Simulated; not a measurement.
# Pr2WHSn2, r2SCAN: a self-consistent calculation at fixed positions

Program: an electronic-structure code (development build), plane waves with its own PAW datasets. The cell is a crystal's, with a point defect. It was generated, and needn't be a real material.

## Input

Lengths are in Å, energies in eV and positions fractional. Keys for the starting density, mixing and convergence are left out.

```yaml
crystal:
  lattice:
    - [2.346348, 4.307825, -0.028784]
    - [-2.440453, 4.362157, 0.021948]
    - [-0.065572, -0.005101, 6.371086]
  atoms:
    - { symbol: Pr, position: [0.958328, 0.037407, 0.003753] }
    - { symbol: Pr, position: [0.993843, 0.957746, 0.47764] }
    - { symbol: W, position: [0.421104, 0.233936, 0.198828] }
    - { symbol: H, position: [0.64964, 0.676533, 0.757731] }
    - { symbol: Sn, position: [0.651939, 0.689167, 0.295759] }
    - { symbol: Sn, position: [0.387257, 0.288266, 0.808528] }
kpoints:
  mp_grid: { grid: [4, 4, 3], shift: [0.0, 0.0, 0.0] }
magnetization:
  spin_polarized: false
scf:
  occupations: { method: tetrahedron }
  lower_state_search: standard
hamiltonian:
  pseudopotentials: { kind: paw }
  xc: r2scan
basis:
  ecutwfc: 500
```

## Result

- Free energy: -36381.9190 eV per cell, -6063.6532 eV per atom (its zero depends on the PAW datasets)
- Valence electrons: 69
- k-points at the start of the run: 26
- Spin: not polarised

Electrons near each atom are the smooth valence density's integral over a sphere (radii in Å: Pr 1.40, W 1.40, H 0.66, Sn 1.40). The spheres may overlap, only waves up to 11 Å⁻¹ are summed, and the values aren't ionic charges.

| Atom | Electrons |
|---|---|
| Pr 1 | 10.77 |
| Pr 2 | 10.57 |
| W 3 | 12.77 |
| H 4 | 0.51 |
| Sn 5 | 12.63 |
| Sn 6 | 12.53 |

Long-wave Fourier components of the smooth valence density, as its integral over the cell times exp(-iG·r), in electrons:

| h k l | d, Å | Re | Im |
|---|---|---|---|
| 0 0 1 | 6.370 | 4.93 | -12.6 |
| 1 1 0 | 4.334 | -0.26 | 11.0 |
| 0 1 0 | 4.229 | 10.2 | -9.48 |
| 1 0 0 | 4.150 | -7.22 | 0.24 |
| 1 1 -1 | 3.587 | 6.19 | 1.62 |
| 1 1 1 | 3.580 | -8.69 | 9.84 |
| 0 1 1 | 3.552 | 8.70 | -13.1 |
| 1 0 -1 | 3.508 | -12.1 | -8.22 |
| 0 1 -1 | 3.495 | -7.31 | -10.6 |
| 1 0 1 | 3.447 | 4.72 | 0.09 |
| 0 0 2 | 3.185 | -8.83 | 7.13 |
| 1 1 -2 | 2.569 | 14.9 | -0.45 |
| 0 1 2 | 2.566 | 8.20 | 1.86 |
| 1 1 2 | 2.564 | 18.4 | -2.93 |

This state isn't known to be the ground state.
